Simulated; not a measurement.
# C4H6F2, B3LYP: a self-consistent calculation at fixed positions

Program: an electronic-structure code (development build), plane waves with its own PAW datasets. The system is an isolated atom, molecule or cluster in a periodic box.

## Input

Lengths are in Å, energies in eV and positions fractional. Keys for the starting density, mixing and convergence are left out.

```yaml
crystal:
  lattice:
    - [11.573341, 0.0, 0.0]
    - [0.0, 11.312318, 0.0]
    - [0.0, 0.0, 13.367988]
  atoms:
    - { symbol: C, position: [0.456651078, 0.472189836, 0.453497885] }
    - { symbol: C, position: [0.413925323, 0.526268946, 0.374566527] }
    - { symbol: C, position: [0.523556421, 0.540425659, 0.532872466] }
    - { symbol: C, position: [0.556723446, 0.458194641, 0.618438631] }
    - { symbol: H, position: [0.446742893, 0.376313064, 0.460615322] }
    - { symbol: H, position: [0.367825766, 0.477246486, 0.318445304] }
    - { symbol: H, position: [0.420264557, 0.620595738, 0.368619535] }
    - { symbol: F, position: [0.617981613, 0.590789663, 0.492057281] }
    - { symbol: F, position: [0.45517791, 0.623686936, 0.566569684] }
    - { symbol: H, position: [0.577521254, 0.507660371, 0.681554696] }
    - { symbol: H, position: [0.486925362, 0.399443052, 0.635007822] }
    - { symbol: H, position: [0.632174234, 0.40728271, 0.596357429] }
kpoints:
  mp_grid: { grid: [1, 1, 1], shift: [0, 0, 0] }
magnetization:
  spin_polarized: false
scf:
  occupations: { method: fixed }
hamiltonian:
  pseudopotentials: { kind: paw }
  xc: b3lyp
basis:
  ecutwfc: 420
```

## Result

- Free energy: -2726.1617 eV per cell, -227.1801 eV per atom (its zero depends on the PAW datasets)
- Valence electrons: 36
- k-points at the start of the run: 1
- Spin: not polarised

Electrons near each atom are the smooth valence density's integral over a sphere (radii in Å: C 1.06, H 0.66, F 0.96). The spheres may overlap, only waves up to 11 Å⁻¹ are summed, and the values aren't ionic charges.

| Atom | Electrons |
|---|---|
| C 1 | 4.68 |
| C 2 | 4.64 |
| C 3 | 5.51 |
| C 4 | 4.76 |
| H 5 | 0.87 |
| H 6 | 0.89 |
| H 7 | 0.89 |
| F 8 | 6.88 |
| F 9 | 6.93 |
| H 10 | 0.94 |
| H 11 | 0.91 |
| H 12 | 0.88 |

Long-wave Fourier components of the smooth valence density, as its integral over the cell times exp(-iG·r), in electrons:

| h k l | d, Å | Re | Im |
|---|---|---|---|
| 0 0 1 | 13.368 | -30.2 | 2.33 |
| 1 0 0 | 11.573 | -30.9 | 1.26 |
| 0 1 0 | 11.312 | -30.6 | 7.40 |
| 1 0 1 | 8.750 | 22.6 | -4.48 |
| 1 0 -1 | 8.750 | 29.4 | 0.77 |
| 0 1 1 | 8.635 | 25.3 | -8.61 |
| 0 1 -1 | 8.635 | 25.7 | -5.60 |
| 1 1 0 | 8.090 | 25.7 | -7.37 |
| 1 -1 0 | 8.090 | 26.7 | 5.07 |
| 1 1 1 | 6.921 | -17.4 | 10.2 |
| 1 1 -1 | 6.921 | -24.7 | 5.00 |
| 1 -1 1 | 6.921 | -19.9 | -3.24 |
| 1 -1 -1 | 6.921 | -25.7 | -5.32 |
| 0 0 2 | 6.684 | 17.3 | -4.08 |

This state isn't known to be the ground state.
